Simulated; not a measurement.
# LaAg, PBE: a self-consistent calculation at fixed positions

Program: an electronic-structure code (development build), plane waves with its own PAW datasets. The system is an isolated atom, molecule or cluster in a periodic box.

## Input

Lengths are in Å, energies in eV and positions fractional. Keys for the starting density, mixing and convergence are left out.

```yaml
crystal:
  lattice:
    - [12.101385, 0.0, 0.0]
    - [0.0, 14.855985, 0.0]
    - [0.0, 0.0, 11.734453]
  atoms:
    - { symbol: La, position: [0.146713, 0.26393, 0.247359] }
    - { symbol: Ag, position: [0.033312, 0.032369, 0.466843] }
kpoints:
  mp_grid: { grid: [1, 1, 1], shift: [0.0, 0.0, 0.0] }
magnetization:
  spin_polarized: false
scf:
  occupations: { method: fermi_dirac }
  lower_state_search: "off"
hamiltonian:
  pseudopotentials: { kind: paw }
  xc: pbe
basis:
  ecutwfc: 420
```

## Result

- Free energy: -13834.5180 eV per cell, -6917.2590 eV per atom (its zero depends on the PAW datasets)
- Energy extrapolated to zero smearing: -13834.3571 eV per cell
- Valence electrons: 30
- k-points at the start of the run: 1
- Spin: not polarised

Electrons near each atom are the smooth valence density's integral over a sphere (radii in Å: La 1.40, Ag 1.40). The spheres may overlap, only waves up to 11 Å⁻¹ are summed, and the values aren't ionic charges.

| Atom | Electrons |
|---|---|
| La 1 | 8.05 |
| Ag 2 | 17.83 |

Long-wave Fourier components of the smooth valence density, as its integral over the cell times exp(-iG·r), in electrons:

| h k l | d, Å | Re | Im |
|---|---|---|---|
| 0 1 0 | 14.856 | 17.6 | -14.0 |
| 1 0 0 | 12.101 | 24.2 | -11.8 |
| 0 0 1 | 11.735 | -18.1 | -13.7 |
| 1 1 0 | 9.383 | 8.80 | -12.4 |
| 1 -1 0 | 9.383 | 25.2 | 6.19 |
| 0 1 1 | 9.208 | -27.5 | 0.58 |
| 0 1 -1 | 9.208 | -7.38 | 6.45 |
| 1 0 1 | 8.424 | -25.2 | -5.58 |
| 1 0 -1 | 8.424 | -9.18 | 12.8 |
| 0 2 0 | 7.428 | 7.67 | -5.61 |
| 1 1 1 | 7.328 | -22.1 | 10.8 |
| 1 1 -1 | 7.328 | -9.83 | 2.97 |
| 1 -1 1 | 7.328 | -11.5 | -9.96 |
| 1 -1 -1 | 7.328 | -23.0 | 10.3 |

This state isn't known to be the ground state.
